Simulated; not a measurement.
# Se7Al4Li4, PBE: a self-consistent calculation at fixed positions

Program: an electronic-structure code (development build), plane waves with its own PAW datasets. The cell is a crystal's, with a point defect. It was generated, and needn't be a real material.

## Input

Lengths are in Å, energies in eV and positions fractional. Keys for the starting density, mixing and convergence are left out.

```yaml
crystal:
  lattice:
    - [7.107049, 0.025397, 0.055603]
    - [0.030769, 8.429385, 0.028307]
    - [0.053164, 0.02234, 6.741221]
  atoms:
    - { symbol: Se, position: [0.947272, 0.865903, 0.104967] }
    - { symbol: Se, position: [0.449771, 0.658772, 0.137363] }
    - { symbol: Se, position: [0.564731, 0.403667, 0.641284] }
    - { symbol: Se, position: [0.396085, 0.150907, 0.124231] }
    - { symbol: Se, position: [0.584854, 0.859015, 0.620927] }
    - { symbol: Se, position: [0.064689, 0.611012, 0.629103] }
    - { symbol: Se, position: [0.926723, 0.350495, 0.066953] }
    - { symbol: Al, position: [0.063398, 0.147188, 0.010937] }
    - { symbol: Al, position: [0.918524, 0.867269, 0.475053] }
    - { symbol: Al, position: [0.429969, 0.66099, 0.563615] }
    - { symbol: Al, position: [0.549356, 0.381399, 0.032413] }
    - { symbol: Li, position: [0.064364, 0.637198, 0.972135] }
    - { symbol: Li, position: [0.947637, 0.391647, 0.480059] }
    - { symbol: Li, position: [0.441512, 0.082734, 0.515595] }
    - { symbol: Li, position: [0.559586, 0.875828, 0.963354] }
kpoints:
  mp_grid: { grid: [3, 2, 3], shift: [0.5, 0.0, 0.5] }
magnetization:
  spin_polarized: false
scf:
  occupations: { method: fermi_dirac }
  lower_state_search: "off"
hamiltonian:
  pseudopotentials: { kind: paw }
  xc: pbe
total_charge: -2
basis:
  ecutwfc: 420
```

## Result

- Free energy: -41251.0918 eV per cell, -2750.0728 eV per atom (its zero depends on the PAW datasets)
- Energy extrapolated to zero smearing: -41251.0227 eV per cell
- Valence electrons: 138
- k-points at the start of the run: 10
- Spin: not polarised

Electrons near each atom are the smooth valence density's integral over a sphere (radii in Å: Se 1.40, Al 1.40, Li 1.40). The spheres may overlap, only waves up to 11 Å⁻¹ are summed, and the values aren't ionic charges.

| Atom | Electrons |
|---|---|
| Se 1 | 15.14 |
| Se 2 | 15.06 |
| Se 3 | 15.08 |
| Se 4 | 15.19 |
| Se 5 | 15.45 |
| Se 6 | 15.15 |
| Se 7 | 15.34 |
| Al 8 | 2.57 |
| Al 9 | 1.98 |
| Al 10 | 2.44 |
| Al 11 | 2.06 |
| Li 12 | 2.98 |
| Li 13 | 2.65 |
| Li 14 | 2.69 |
| Li 15 | 2.93 |

Long-wave Fourier components of the smooth valence density, as its integral over the cell times exp(-iG·r), in electrons:

| h k l | d, Å | Re | Im |
|---|---|---|---|
| 0 1 0 | 8.429 | -12.2 | 13.6 |
| 1 0 0 | 7.106 | -11.2 | 5.08 |
| 0 0 1 | 6.740 | 15.1 | -3.37 |
| 1 1 0 | 5.452 | -7.78 | 4.31 |
| 1 -1 0 | 5.414 | -6.78 | -2.27 |
| 0 1 1 | 5.281 | 1.85 | -23.0 |
| 0 1 -1 | 5.247 | 14.7 | 2.27 |
| 1 0 1 | 4.929 | 4.67 | -9.76 |
| 1 0 -1 | 4.853 | 21.1 | 0.47 |
| 1 1 1 | 4.273 | -3.34 | -14.4 |
| 1 -1 1 | 4.237 | 8.10 | -10.3 |
| 0 2 0 | 4.215 | -10.2 | 13.7 |
| 1 1 -1 | 4.206 | 13.8 | -5.49 |
| 1 -1 -1 | 4.205 | 6.77 | 11.1 |

This state isn't known to be the ground state.
